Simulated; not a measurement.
# Cl3PbCs, a composed functional: a self-consistent calculation at fixed positions

Program: an electronic-structure code (development build), plane waves with its own PAW datasets. The cell is a known structure type with other elements put in, then strained and with its atoms displaced. It was generated, and needn't be a real material.

## Input

Lengths are in Å, energies in eV and positions fractional. Keys for the starting density, mixing and convergence are left out.

```yaml
crystal:
  lattice:
    - [5.818072, -0.044337, -0.013399]
    - [-0.044337, 5.826049, 0.00803]
    - [-0.013399, 0.00803, 5.848261]
  atoms:
    - { symbol: Cl, position: [0.986424, 0.521132, 0.465201] }
    - { symbol: Cl, position: [0.484101, 0.008481, 0.483726] }
    - { symbol: Cl, position: [0.527704, 0.478556, 0.033398] }
    - { symbol: Pb, position: [0.489966, 0.494124, 0.456109] }
    - { symbol: Cs, position: [0.021795, 0.96586, 0.976176] }
kpoints:
  mp_grid: { grid: [2, 2, 2], shift: [0, 0, 0] }
magnetization:
  spin_polarized: false
scf:
  occupations: { method: fermi_dirac }
hamiltonian:
  pseudopotentials: { kind: paw }
  xc:
    exchange: pbe
    correlation: pbe
    exx: [{ coeff: 0.191, omega: 0.564 }, { coeff: 0.083 }]
basis:
  ecutwfc: 420
```

## Result

The hybrid ran on the mesh above. Its free energy and density were then corrected to a 3×3×3 mesh, by adding the change that a PBE run showed between the two meshes.

- Free energy: -20829.8052 eV per cell, -4165.9610 eV per atom (its zero depends on the PAW datasets)
- Valence electrons: 44
- k-points at the start of the run: 8
- Spin: not polarised

Electrons near each atom are the smooth valence density's integral over a sphere (radii in Å: Cl 1.28, Pb 1.40, Cs 1.40). The spheres may overlap, only waves up to 11 Å⁻¹ are summed, and the values aren't ionic charges.

| Atom | Electrons |
|---|---|
| Cl 1 | 6.20 |
| Cl 2 | 6.19 |
| Cl 3 | 6.24 |
| Pb 4 | 11.84 |
| Cs 5 | 6.67 |

Long-wave Fourier components of the smooth valence density, as its integral over the cell times exp(-iG·r), in electrons:

| h k l | d, Å | Re | Im |
|---|---|---|---|
| 0 0 1 | 5.848 | -10.6 | -5.27 |
| 0 1 0 | 5.825 | -10.9 | 0.62 |
| 1 0 0 | 5.817 | -10.8 | -0.64 |
| 1 -1 0 | 4.148 | 9.04 | -4.79 |
| 1 0 -1 | 4.134 | 9.02 | -2.87 |
| 0 1 1 | 4.133 | 8.63 | 5.19 |
| 0 1 -1 | 4.122 | 9.17 | -4.55 |
| 1 0 1 | 4.115 | 9.34 | 4.58 |
| 1 1 0 | 4.085 | 9.24 | 1.14 |
| 1 -1 -1 | 3.392 | 7.62 | 0.04 |
| 1 -1 1 | 3.375 | 6.98 | -2.44 |
| 1 1 -1 | 3.351 | 7.58 | 0.55 |
| 1 1 1 | 3.347 | 7.88 | -1.89 |
| 0 0 2 | 2.924 | 18.4 | 5.23 |

This state isn't known to be the ground state.
